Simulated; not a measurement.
# Ge2Se4, r2SCAN: a self-consistent calculation at fixed positions

Program: an electronic-structure code (development build), plane waves with its own PAW datasets. The cell is a known structure type with other elements put in, then strained and with its atoms displaced. It was generated, and needn't be a real material.

## Input

Lengths are in Å, energies in eV and positions fractional. Keys for the starting density, mixing and convergence are left out.

```yaml
crystal:
  lattice:
    - [-0.089082, -0.074164, 6.037819]
    - [5.050584, -3.247618, 2.983317]
    - [5.050667, 3.104149, -3.130529]
  atoms:
    - { symbol: Ge, position: [0.267853, 0.975319, 0.976085] }
    - { symbol: Ge, position: [0.782128, 0.988628, 0.021126] }
    - { symbol: Se, position: [0.235198, 0.925688, 0.342109] }
    - { symbol: Se, position: [0.777779, 0.062782, 0.694535] }
    - { symbol: Se, position: [0.292307, 0.316618, 0.891086] }
    - { symbol: Se, position: [0.70001, 0.692486, 0.062263] }
kpoints:
  mp_grid: { grid: [4, 4, 4], shift: [0.5, 0.5, 0.0] }
magnetization:
  spin_polarized: false
scf:
  occupations: { method: fermi_dirac }
  lower_state_search: "off"
hamiltonian:
  pseudopotentials: { kind: paw }
  xc: r2scan
basis:
  ecutwfc: 500
```

## Result

- Free energy: -30519.0529 eV per cell, -5086.5088 eV per atom (its zero depends on the PAW datasets)
- Energy extrapolated to zero smearing: -30519.0528 eV per cell
- Valence electrons: 92
- k-points at the start of the run: 32
- Spin: not polarised

Electrons near each atom are the smooth valence density's integral over a sphere (radii in Å: Ge 1.40, Se 1.40). The spheres may overlap, only waves up to 11 Å⁻¹ are summed, and the values aren't ionic charges.

| Atom | Electrons |
|---|---|
| Ge 1 | 13.30 |
| Ge 2 | 13.50 |
| Se 3 | 15.02 |
| Se 4 | 15.23 |
| Se 5 | 15.04 |
| Se 6 | 15.29 |

Long-wave Fourier components of the smooth valence density, as the integral over the cell of the density times exp(-iG·r), in electrons:

| h k l | d, Å | Re | Im |
|---|---|---|---|
| 0 1 0 | 5.399 | 38.7 | 3.89 |
| 0 0 1 | 5.261 | 34.9 | 5.09 |
| 1 0 -1 | 5.249 | 0.35 | 4.60 |
| 1 1 0 | 5.113 | -4.66 | -0.07 |
| 0 1 1 | 5.047 | 26.4 | 3.31 |
| 1 1 -1 | 4.405 | 3.27 | 2.99 |
| 1 0 0 | 4.296 | -2.99 | -0.50 |
| 1 -1 -1 | 3.340 | 41.1 | -0.33 |
| 1 0 -2 | 3.321 | -46.3 | 3.01 |
| 1 2 0 | 3.316 | 42.2 | 0.18 |
| 1 1 1 | 3.207 | -40.3 | -0.62 |
| 0 1 -1 | 3.137 | -15.0 | 2.46 |
| 2 1 -1 | 3.017 | 23.3 | 2.67 |
| 0 2 1 | 3.002 | 5.51 | 2.14 |

This state isn't known to be the ground state.
